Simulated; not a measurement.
# F4Mn2, PBE0: a self-consistent calculation at fixed positions

Program: an electronic-structure code (development build), plane waves with its own PAW datasets. The cell matches entry 1530081 of the Crystallography Open Database, at 1.040 times its volume per atom.

## Input

Lengths are in Å, energies in eV and positions fractional. Keys for the starting density, mixing and convergence are left out.

```yaml
crystal:
  lattice:
    - [4.914572, 0.0, 0.0]
    - [0.0, 4.914572, 0.0]
    - [0.0, 0.0, 3.347672]
  atoms:
    - { symbol: F, position: [0.3046, 0.3046, 0.0], spin: 0.0 }
    - { symbol: F, position: [0.1954, 0.8046, 0.5], spin: 0.0 }
    - { symbol: F, position: [0.6954, 0.6954, 0.0], spin: 0.0 }
    - { symbol: F, position: [0.8046, 0.1954, 0.5], spin: 0.0 }
    - { symbol: Mn, position: [0.0, 0.0, 0.0], spin: 3.15 }
    - { symbol: Mn, position: [0.5, 0.5, 0.5], spin: 3.15 }
  symmetry: { detect: false, time_reversal: true }
kpoints:
  mp_grid: { grid: [2, 2, 3], shift: [0, 0, 0] }
magnetization:
  spin_polarized: true
scf:
  occupations: { method: fermi_dirac }
hamiltonian:
  pseudopotentials: { kind: paw }
  xc: pbe0
total_charge: 1
basis:
  ecutwfc: 420
```

## Result

The hybrid ran on the mesh above. Its free energy and density were then corrected to a 4×4×5 mesh, by adding the change that a PBE run showed between the two meshes.

- Free energy: -11039.7753 eV per cell, -1839.9626 eV per atom (its zero depends on the PAW datasets)
- Valence electrons: 57
- k-points at the start of the run: 8
- Spin: collinear
- Total spin moment of the cell: about 9.0 μB

Electrons near each atom are the smooth valence density's integral over a sphere (radii in Å: F 0.96, Mn 1.40). The spheres may overlap, only waves up to 11 Å⁻¹ are summed, and the values aren't ionic charges. The spin moments are the program's own, from other spheres that don't overlap.

| Atom | Electrons | Spin moment, μB |
|---|---|---|
| F 1 | 6.70 | -0.01 |
| F 2 | 6.70 | -0.01 |
| F 3 | 6.71 | 0.01 |
| F 4 | 6.71 | 0.01 |
| Mn 5 | 13.70 | 4.02 |
| Mn 6 | 13.70 | 4.02 |

Long-wave Fourier components of the smooth valence density, as its integral over the cell times exp(-iG·r), in electrons:

| h k l | d, Å | Re | Im |
|---|---|---|---|
| 1 1 0 | 3.475 | 24.4 | 0.00 |
| 1 -1 0 | 3.475 | 24.4 | 0.00 |
| 0 1 1 | 2.767 | 12.3 | 0.01 |
| 0 1 -1 | 2.767 | 12.3 | 0.01 |
| 1 0 1 | 2.767 | 12.3 | 0.00 |
| 1 0 -1 | 2.767 | 12.3 | 0.00 |
| 0 2 0 | 2.457 | 3.09 | 0.00 |
| 2 0 0 | 2.457 | 3.09 | 0.00 |
| 1 1 1 | 2.411 | -16.9 | 0.00 |
| 1 1 -1 | 2.411 | -16.9 | 0.00 |
| 1 -1 1 | 2.411 | 16.9 | 0.00 |
| 1 -1 -1 | 2.411 | 16.9 | 0.00 |
| 1 2 0 | 2.198 | 10.5 | 0.00 |
| 1 -2 0 | 2.198 | -10.5 | 0.00 |

This state isn't known to be the ground state.
